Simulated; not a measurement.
# Pb2Na2, r2SCAN: a self-consistent calculation at fixed positions

Program: an electronic-structure code (development build), plane waves with its own PAW datasets. The cell is a known structure type with other elements put in, at an estimated volume. It was generated, and needn't be a real material.

## Input

Lengths are in Å, energies in eV and positions fractional. Keys for the starting density, mixing and convergence are left out.

```yaml
crystal:
  lattice:
    - [0.0, 3.779485, 3.779485]
    - [3.779485, 0.0, 3.779485]
    - [3.779485, 3.779485, 0.0]
  atoms:
    - { symbol: Pb, position: [0.5, 0.5, 0.5] }
    - { symbol: Pb, position: [0.75, 0.75, 0.75] }
    - { symbol: Na, position: [0.0, 0.0, 0.0] }
    - { symbol: Na, position: [0.25, 0.25, 0.25] }
kpoints:
  mp_grid: { grid: [4, 4, 4], shift: [0.0, 0.0, 0.0] }
magnetization:
  spin_polarized: false
scf:
  occupations: { method: methfessel_paxton, width: 0.2282 }
  lower_state_search: "off"
hamiltonian:
  pseudopotentials: { kind: paw }
  xc: r2scan
basis:
  ecutwfc: 500
```

## Result

- Free energy: -26819.9684 eV per cell, -6704.9921 eV per atom (its zero depends on the PAW datasets)
- Energy extrapolated to zero smearing: -26819.9671 eV per cell
- Valence electrons: 46
- k-points at the start of the run: 8
- Spin: not polarised

Electrons near each atom are the smooth valence density's integral over a sphere (radii in Å: Pb 1.40, Na 1.40). The spheres may overlap, only waves up to 11 Å⁻¹ are summed, and the values aren't ionic charges.

| Atom | Electrons |
|---|---|
| Pb 1 | 12.05 |
| Pb 2 | 12.05 |
| Na 3 | 8.27 |
| Na 4 | 8.27 |

Long-wave Fourier components of the smooth valence density, as the integral over the cell of the density times exp(-iG·r), in electrons:

| h k l | d, Å | Re | Im |
|---|---|---|---|
| 0 0 1 | 4.364 | -2.66 | 2.66 |
| 0 1 0 | 4.364 | -2.66 | 2.66 |
| 1 0 0 | 4.364 | -2.66 | 2.66 |
| 1 1 1 | 4.364 | -2.66 | -2.66 |
| 0 1 -1 | 2.672 | 25.7 | 0.00 |
| 1 0 -1 | 2.672 | 25.7 | 0.00 |
| 1 1 2 | 2.672 | 25.7 | 0.00 |
| 1 2 1 | 2.672 | 25.7 | 0.00 |
| 1 -1 0 | 2.672 | 25.7 | 0.00 |
| 2 1 1 | 2.672 | 25.7 | 0.00 |
| 0 1 2 | 2.279 | 0.59 | 0.59 |
| 0 2 1 | 2.279 | 0.59 | 0.59 |
| 1 0 2 | 2.279 | 0.59 | 0.59 |
| 1 2 2 | 2.279 | 0.59 | -0.59 |

This state isn't known to be the ground state.
